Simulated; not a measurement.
# F5CrHg, r2SCAN with spin-orbit coupling: a self-consistent calculation at fixed positions

Program: an electronic-structure code (development build), plane waves with its own PAW datasets. The cell is a crystal's, with a point defect. It was generated, and needn't be a real material.

## Input

Lengths are in Å, energies in eV and positions fractional. Keys for the starting density, mixing and convergence are left out.

```yaml
crystal:
  lattice:
    - [5.237159, 0.009174, 0.127501]
    - [-2.610634, 4.342736, 0.078671]
    - [0.11293, -2.74572, 4.627175]
  atoms:
    - { symbol: F, position: [0.244259, 0.838879, 0.780936] }
    - { symbol: F, position: [0.630417, 0.523306, 0.779299] }
    - { symbol: F, position: [0.746997, 0.141281, 0.203403] }
    - { symbol: F, position: [0.080538, 0.837654, 0.241005] }
    - { symbol: F, position: [0.387692, 0.43975, 0.204513] }
    - { symbol: Cr, position: [0.980069, 0.998684, 0.012097] }
    - { symbol: Hg, position: [0.490118, 0.006747, 0.504325] }
kpoints:
  mp_grid: { grid: [4, 5, 4], shift: [0.0, 0.0, 0.5] }
magnetization:
  noncollinear: true
  spin_orbit: true
scf:
  occupations: { method: fermi_dirac, width: 0.0894 }
hamiltonian:
  pseudopotentials: { kind: paw_fr }
  xc: r2scan
total_charge: -1
basis:
  ecutwfc: 500
```

## Result

- Free energy: -21224.5108 eV per cell, -3032.0730 eV per atom (its zero depends on the PAW datasets)
- Energy extrapolated to zero smearing: -21224.4002 eV per cell
- Valence electrons: 70
- k-points at the start of the run: 40
- Spin: spinor wavefunctions, with every site's spin moment under 0.01 μB

Electrons near each atom are the smooth valence density's integral over a sphere (radii in Å: F 0.96, Cr 1.40, Hg 1.40). The spheres may overlap, only waves up to 11 Å⁻¹ are summed, and the values aren't ionic charges.

| Atom | Electrons |
|---|---|
| F 1 | 6.75 |
| F 2 | 6.78 |
| F 3 | 6.79 |
| F 4 | 6.76 |
| F 5 | 6.72 |
| Cr 6 | 13.99 |
| Hg 7 | 18.70 |

Long-wave Fourier components of the smooth valence density, as its integral over the cell times exp(-iG·r), in electrons:

| h k l | d, Å | Re | Im |
|---|---|---|---|
| 0 0 1 | 4.710 | 1.71 | -6.53 |
| 1 0 0 | 4.370 | -8.08 | -2.14 |
| 1 -1 0 | 4.259 | -3.41 | -8.17 |
| 0 1 -1 | 4.076 | 2.40 | 4.80 |
| 0 1 0 | 3.810 | 23.7 | 3.82 |
| 1 -1 1 | 3.798 | 31.6 | -0.13 |
| 1 0 -1 | 3.662 | 22.0 | 7.96 |
| 1 0 1 | 2.883 | 20.2 | -3.23 |
| 1 -1 -1 | 2.762 | 14.8 | 4.42 |
| 0 1 -2 | 2.657 | 25.2 | -2.33 |
| 2 -1 0 | 2.616 | 7.93 | -0.03 |
| 1 1 -1 | 2.534 | 6.07 | 6.44 |
| 1 -2 1 | 2.531 | 6.30 | 6.78 |
| 0 1 1 | 2.442 | -8.79 | -3.56 |

A later search on this cell and these settings reached a state 425 meV per atom lower, so the state above isn't the ground state.
